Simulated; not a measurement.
# MnO, r2SCAN +U: a self-consistent calculation at fixed positions

Program: an electronic-structure code (development build), plane waves with its own PAW datasets. The cell is a known structure type with other elements put in, at an estimated volume. It was generated, and needn't be a real material.

## Input

Lengths are in Å, energies in eV and positions fractional. Keys for the starting density, mixing and convergence are left out.

```yaml
crystal:
  lattice:
    - [0.0, 2.21896204, 2.21896204]
    - [2.21896204, 0.0, 2.21896204]
    - [2.21896204, 2.21896204, 0.0]
  atoms:
    - { symbol: Mn, position: [0.0, 0.0, 0.0], spin: 5.0 }
    - { symbol: O, position: [0.5, 0.5, 0.5] }
kpoints:
  mp_grid: { grid: [7, 7, 7], shift: [0.0, 0.0, 0.0] }
magnetization:
  spin_polarized: true
scf:
  occupations: { method: fermi_dirac, width: 0.0181 }
hamiltonian:
  pseudopotentials: { kind: paw }
  xc: r2scan
  hubbard:
    projectors: all-electron-ortho-atomic
    sites: [{ species: Mn, l: d, u_eff: 6.63 }]
basis:
  ecutwfc: 500
```

## Result

- Free energy: -4472.7874 eV per cell, -2236.3937 eV per atom (its zero depends on the PAW datasets)
- Energy extrapolated to zero smearing: -4472.7874 eV per cell
- Valence electrons: 21
- k-points at the start of the run: 20
- Spin: collinear
- Total spin moment of the cell: about 5.0 μB

Electrons near each atom are the smooth valence density's integral over a sphere (radii in Å: Mn 1.40, O 0.95). The spheres may overlap, only waves up to 11 Å⁻¹ are summed, and the values aren't ionic charges. The spin moments are the program's own, from other spheres that don't overlap.

| Atom | Electrons | Spin moment, μB |
|---|---|---|
| Mn 1 | 14.14 | 4.36 |
| O 2 | 5.76 | 0.13 |

Eigenvalues of the Hubbard occupation matrices (spin up; spin down):

- Mn 1 3d: 1.00 1.00 1.00 1.00 1.00; 0.02 0.02 0.02 0.07 0.07

Long-wave Fourier components of the smooth valence density, as its integral over the cell times exp(-iG·r), in electrons:

| h k l | d, Å | Re | Im |
|---|---|---|---|
| 0 0 1 | 2.562 | 5.30 | 0.00 |
| 0 1 0 | 2.562 | 5.30 | 0.00 |
| 1 0 0 | 2.562 | 5.30 | 0.00 |
| 1 1 1 | 2.562 | 5.30 | 0.00 |
| 0 1 1 | 2.219 | 11.9 | 0.00 |
| 1 0 1 | 2.219 | 11.9 | 0.00 |
| 1 1 0 | 2.219 | 11.9 | 0.00 |
| 0 1 -1 | 1.569 | 7.66 | 0.00 |
| 1 0 -1 | 1.569 | 7.66 | 0.00 |
| 1 1 2 | 1.569 | 7.66 | 0.00 |
| 1 -1 0 | 1.569 | 7.66 | 0.00 |
| 1 2 1 | 1.569 | 7.66 | 0.00 |
| 2 1 1 | 1.569 | 7.66 | 0.00 |
| 1 1 -1 | 1.338 | 3.06 | 0.00 |

This state isn't known to be the ground state.
